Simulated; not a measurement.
# K2Se6RhNa, PBE: a self-consistent calculation at fixed positions

Program: an electronic-structure code (development build), plane waves with its own PAW datasets. The cell is a known structure type with other elements put in, at an estimated volume. It was generated, and needn't be a real material.

## Input

Lengths are in Å, energies in eV and positions fractional. Keys for the starting density, mixing and convergence are left out.

```yaml
crystal:
  lattice:
    - [0.0, 4.814349, 4.814349]
    - [4.814349, 0.0, 4.814349]
    - [4.814349, 4.814349, 0.0]
  atoms:
    - { symbol: K, position: [0.25, 0.25, 0.25] }
    - { symbol: K, position: [0.75, 0.75, 0.75] }
    - { symbol: Se, position: [0.762, 0.238, 0.238] }
    - { symbol: Se, position: [0.238, 0.762, 0.238] }
    - { symbol: Se, position: [0.238, 0.762, 0.762] }
    - { symbol: Se, position: [0.762, 0.238, 0.762] }
    - { symbol: Se, position: [0.238, 0.238, 0.762] }
    - { symbol: Se, position: [0.762, 0.762, 0.238] }
    - { symbol: Rh, position: [0.0, 0.0, 0.0] }
    - { symbol: Na, position: [0.5, 0.5, 0.5] }
kpoints:
  mp_grid: { grid: [3, 3, 3], shift: [0.0, 0.0, 0.0] }
magnetization:
  spin_polarized: false
scf:
  occupations: { method: fermi_dirac, width: 0.0358 }
  lower_state_search: "off"
hamiltonian:
  pseudopotentials: { kind: paw }
  xc: pbe
basis:
  ecutwfc: 420
```

## Result

- Free energy: -43780.0244 eV per cell, -4378.0024 eV per atom (its zero depends on the PAW datasets)
- Energy extrapolated to zero smearing: -43779.9822 eV per cell
- Valence electrons: 140
- k-points at the start of the run: 4
- Spin: not polarised

Electrons near each atom are the smooth valence density's integral over a sphere (radii in Å: K 1.40, Se 1.40, Rh 1.40, Na 1.40). The spheres may overlap, only waves up to 11 Å⁻¹ are summed, and the values aren't ionic charges.

| Atom | Electrons |
|---|---|
| K 1 | 7.83 |
| K 2 | 7.83 |
| Se 3 | 15.06 |
| Se 4 | 15.06 |
| Se 5 | 15.06 |
| Se 6 | 15.06 |
| Se 7 | 15.06 |
| Se 8 | 15.06 |
| Rh 9 | 17.15 |
| Na 10 | 8.87 |

Long-wave Fourier components of the smooth valence density, as its integral over the cell times exp(-iG·r), in electrons:

| h k l | d, Å | Re | Im |
|---|---|---|---|
| 0 0 1 | 5.559 | 12.9 | 0.00 |
| 0 1 0 | 5.559 | 12.9 | 0.00 |
| 1 0 0 | 5.559 | 12.9 | 0.00 |
| 1 1 1 | 5.559 | 12.9 | 0.00 |
| 0 1 1 | 4.814 | 35.3 | 0.00 |
| 1 0 1 | 4.814 | 35.3 | 0.00 |
| 1 1 0 | 4.814 | 35.3 | 0.00 |
| 0 1 -1 | 3.404 | 6.86 | 0.00 |
| 1 0 -1 | 3.404 | 6.86 | 0.00 |
| 1 1 2 | 3.404 | 6.86 | 0.00 |
| 1 2 1 | 3.404 | 6.86 | 0.00 |
| 1 -1 0 | 3.404 | 6.86 | 0.00 |
| 2 1 1 | 3.404 | 6.86 | 0.00 |
| 0 1 2 | 2.903 | 2.36 | 0.00 |

This state isn't known to be the ground state.
